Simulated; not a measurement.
# Ca2Cl2OF, a composed functional: a self-consistent calculation at fixed positions

Program: an electronic-structure code (development build), plane waves with its own PAW datasets. The cell is a crystal's, with a point defect. It was generated, and needn't be a real material.

## Input

Lengths are in Å, energies in eV and positions fractional. Keys for the starting density, mixing and convergence are left out.

```yaml
crystal:
  lattice:
    - [3.946387, 0.057799, 0.010952]
    - [0.057799, 3.844948, -0.08872]
    - [0.019176, -0.155339, 6.817196]
  atoms:
    - { symbol: Ca, position: [0.255627, 0.229774, 0.194539] }
    - { symbol: Ca, position: [0.747764, 0.71652, 0.792934] }
    - { symbol: Cl, position: [0.275071, 0.268283, 0.626431] }
    - { symbol: Cl, position: [0.733313, 0.757872, 0.375678] }
    - { symbol: O, position: [0.752323, 0.253395, 0.002695] }
    - { symbol: F, position: [0.249964, 0.751957, 0.002685] }
kpoints:
  mp_grid: { grid: [5, 5, 3], shift: [0.5, 0.5, 0.0] }
magnetization:
  spin_polarized: false
scf:
  occupations: { method: fermi_dirac, width: 0.0301 }
  lower_state_search: "off"
hamiltonian:
  pseudopotentials: { kind: paw }
  xc: { exchange: r2scan, correlation: pbesol }
basis:
  ecutwfc: 500
```

## Result

- Free energy: -7215.1718 eV per cell, -1202.5286 eV per atom (its zero depends on the PAW datasets)
- Energy extrapolated to zero smearing: -7215.1555 eV per cell
- Valence electrons: 47
- k-points at the start of the run: 38
- Spin: not polarised

Electrons near each atom are the smooth valence density's integral over a sphere (radii in Å: Ca 1.40, Cl 1.28, O 0.95, F 0.96). The spheres may overlap, only waves up to 11 Å⁻¹ are summed, and the values aren't ionic charges.

| Atom | Electrons |
|---|---|
| Ca 1 | 8.46 |
| Ca 2 | 8.42 |
| Cl 3 | 6.28 |
| Cl 4 | 6.26 |
| O 5 | 5.53 |
| F 6 | 6.76 |

Long-wave Fourier components of the smooth valence density, as its integral over the cell times exp(-iG·r), in electrons:

| h k l | d, Å | Re | Im |
|---|---|---|---|
| 0 0 1 | 6.812 | 9.04 | 0.04 |
| 1 0 0 | 3.945 | -1.52 | -0.96 |
| 0 1 0 | 3.841 | -0.90 | 0.89 |
| 1 0 1 | 3.424 | -5.16 | -1.57 |
| 0 1 -1 | 3.413 | 5.76 | 2.96 |
| 0 0 2 | 3.406 | 0.72 | -1.17 |
| 1 0 -1 | 3.404 | 6.63 | -1.48 |
| 0 1 1 | 3.282 | -5.52 | -1.98 |
| 1 1 0 | 2.794 | -7.06 | -1.21 |
| 1 -1 0 | 2.712 | 6.67 | -1.59 |
| 1 1 -1 | 2.611 | 10.0 | -0.95 |
| 0 1 -2 | 2.608 | 11.6 | 1.25 |
| 1 0 2 | 2.587 | -10.9 | -1.23 |
| 1 0 -2 | 2.570 | 11.4 | -1.65 |

This state isn't known to be the ground state.
